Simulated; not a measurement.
# Th2Co2, PBE: a self-consistent calculation at fixed positions

Program: an electronic-structure code (development build), plane waves with its own PAW datasets. The cell matches entry 2310287 of the Crystallography Open Database, at 0.988 times its volume per atom.

## Input

Lengths are in Å, energies in eV and positions fractional. Keys for the starting density, mixing and convergence are left out.

```yaml
crystal:
  lattice:
    - [3.725154, 0.0, 0.0]
    - [1.862577, -5.418406, 0.0]
    - [0.0, 0.0, -4.143487]
  atoms:
    - { symbol: Th, position: [0.136, 0.728, 0.75] }
    - { symbol: Th, position: [0.864, 0.272, 0.25] }
    - { symbol: Co, position: [0.416, 0.168, 0.75] }
    - { symbol: Co, position: [0.584, 0.832, 0.25] }
kpoints:
  mp_grid: { grid: [5, 4, 4], shift: [0.5, 0.5, 0.0] }
magnetization:
  spin_polarized: false
scf:
  occupations: { method: fermi_dirac }
  lower_state_search: "off"
hamiltonian:
  pseudopotentials: { kind: paw }
  xc: pbe
basis:
  ecutwfc: 420
```

## Result

- Free energy: -36720.9465 eV per cell, -9180.2366 eV per atom (its zero depends on the PAW datasets)
- Energy extrapolated to zero smearing: -36720.8811 eV per cell
- Valence electrons: 58
- k-points at the start of the run: 30
- Spin: not polarised

Electrons near each atom are the smooth valence density's integral over a sphere (radii in Å: Th 1.40, Co 1.39). The spheres may overlap, only waves up to 11 Å⁻¹ are summed, and the values aren't ionic charges.

| Atom | Electrons |
|---|---|
| Th 1 | 8.68 |
| Th 2 | 8.68 |
| Co 3 | 16.82 |
| Co 4 | 16.82 |

Long-wave Fourier components of the smooth valence density, as its integral over the cell times exp(-iG·r), in electrons:

| h k l | d, Å | Re | Im |
|---|---|---|---|
| 0 1 0 | 5.418 | 12.9 | 0.00 |
| 1 0 0 | 3.523 | -16.8 | 0.00 |
| 1 1 0 | 3.523 | -16.8 | 0.00 |
| 0 1 1 | 3.291 | 14.0 | 0.00 |
| 0 1 -1 | 3.291 | -14.0 | 0.00 |
| 0 2 0 | 2.709 | -18.3 | 0.00 |
| 1 0 1 | 2.684 | 16.5 | 0.00 |
| 1 0 -1 | 2.684 | -16.5 | 0.00 |
| 1 1 1 | 2.684 | -16.5 | 0.00 |
| 1 1 -1 | 2.684 | 16.5 | 0.00 |
| 1 2 0 | 2.593 | -4.17 | 0.00 |
| 1 -1 0 | 2.593 | -4.17 | 0.00 |
| 0 2 1 | 2.268 | 19.0 | 0.00 |
| 0 2 -1 | 2.268 | -19.0 | 0.00 |

This state isn't known to be the ground state.
